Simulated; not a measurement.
# Ba2S5Ti2, PBE: a self-consistent calculation at fixed positions

Program: an electronic-structure code (development build), plane waves with its own PAW datasets. The cell is a crystal's, with a point defect. It was generated, and needn't be a real material.

## Input

Lengths are in Å, energies in eV and positions fractional. Keys for the starting density, mixing and convergence are left out.

```yaml
crystal:
  lattice:
    - [6.794632, -0.013799, -0.023638]
    - [-3.409266, 5.90316, 0.158098]
    - [-0.02021, 0.144414, 5.893832]
  atoms:
    - { symbol: Ba, position: [0.645219, 0.330467, 0.253189] }
    - { symbol: Ba, position: [0.341986, 0.659728, 0.707158] }
    - { symbol: S, position: [0.131873, 0.818788, 0.238499] }
    - { symbol: S, position: [0.154828, 0.327867, 0.212655] }
    - { symbol: S, position: [0.816201, 0.167132, 0.738213] }
    - { symbol: S, position: [0.674801, 0.839343, 0.231816] }
    - { symbol: S, position: [0.81491, 0.656564, 0.728146] }
    - { symbol: Ti, position: [0.014004, 0.027994, 0.500911] }
    - { symbol: Ti, position: [0.003702, 0.981441, 0.008527] }
kpoints:
  mp_grid: { grid: [3, 3, 3], shift: [0.5, 0.0, 0.0] }
magnetization:
  spin_polarized: false
scf:
  occupations: { method: fermi_dirac }
  lower_state_search: "off"
hamiltonian:
  pseudopotentials: { kind: paw }
  xc: pbe
basis:
  ecutwfc: 420
```

## Result

- Free energy: -21422.3405 eV per cell, -2380.2601 eV per atom (its zero depends on the PAW datasets)
- Energy extrapolated to zero smearing: -21422.2796 eV per cell
- Valence electrons: 74
- k-points at the start of the run: 14
- Spin: not polarised

Electrons near each atom are the smooth valence density's integral over a sphere (radii in Å: Ba 1.40, S 1.32, Ti 1.40). The spheres may overlap, only waves up to 11 Å⁻¹ are summed, and the values aren't ionic charges.

| Atom | Electrons |
|---|---|
| Ba 1 | 7.30 |
| Ba 2 | 7.30 |
| S 3 | 5.47 |
| S 4 | 5.38 |
| S 5 | 5.28 |
| S 6 | 5.36 |
| S 7 | 5.30 |
| Ti 8 | 10.89 |
| Ti 9 | 11.18 |

Long-wave Fourier components of the smooth valence density, as its integral over the cell times exp(-iG·r), in electrons:

| h k l | d, Å | Re | Im |
|---|---|---|---|
| 1 -1 0 | 5.896 | 17.2 | 3.36 |
| 0 1 0 | 5.891 | 15.0 | 3.35 |
| 0 0 1 | 5.888 | -1.03 | -5.55 |
| 1 0 0 | 5.876 | 20.0 | 4.42 |
| 0 1 1 | 4.271 | -4.44 | -1.74 |
| 1 -1 -1 | 4.231 | 7.59 | 0.93 |
| 1 0 1 | 4.199 | -0.32 | 0.51 |
| 1 0 -1 | 4.121 | 2.43 | 0.13 |
| 1 -1 1 | 4.104 | -5.32 | -5.03 |
| 0 1 -1 | 4.066 | 6.11 | 3.89 |
| 1 -2 0 | 3.406 | 13.9 | -0.53 |
| 2 -1 0 | 3.397 | 20.9 | -1.55 |
| 1 1 0 | 3.394 | 20.5 | -0.05 |
| 1 -2 -1 | 3.009 | -1.87 | -0.51 |

This state isn't known to be the ground state.
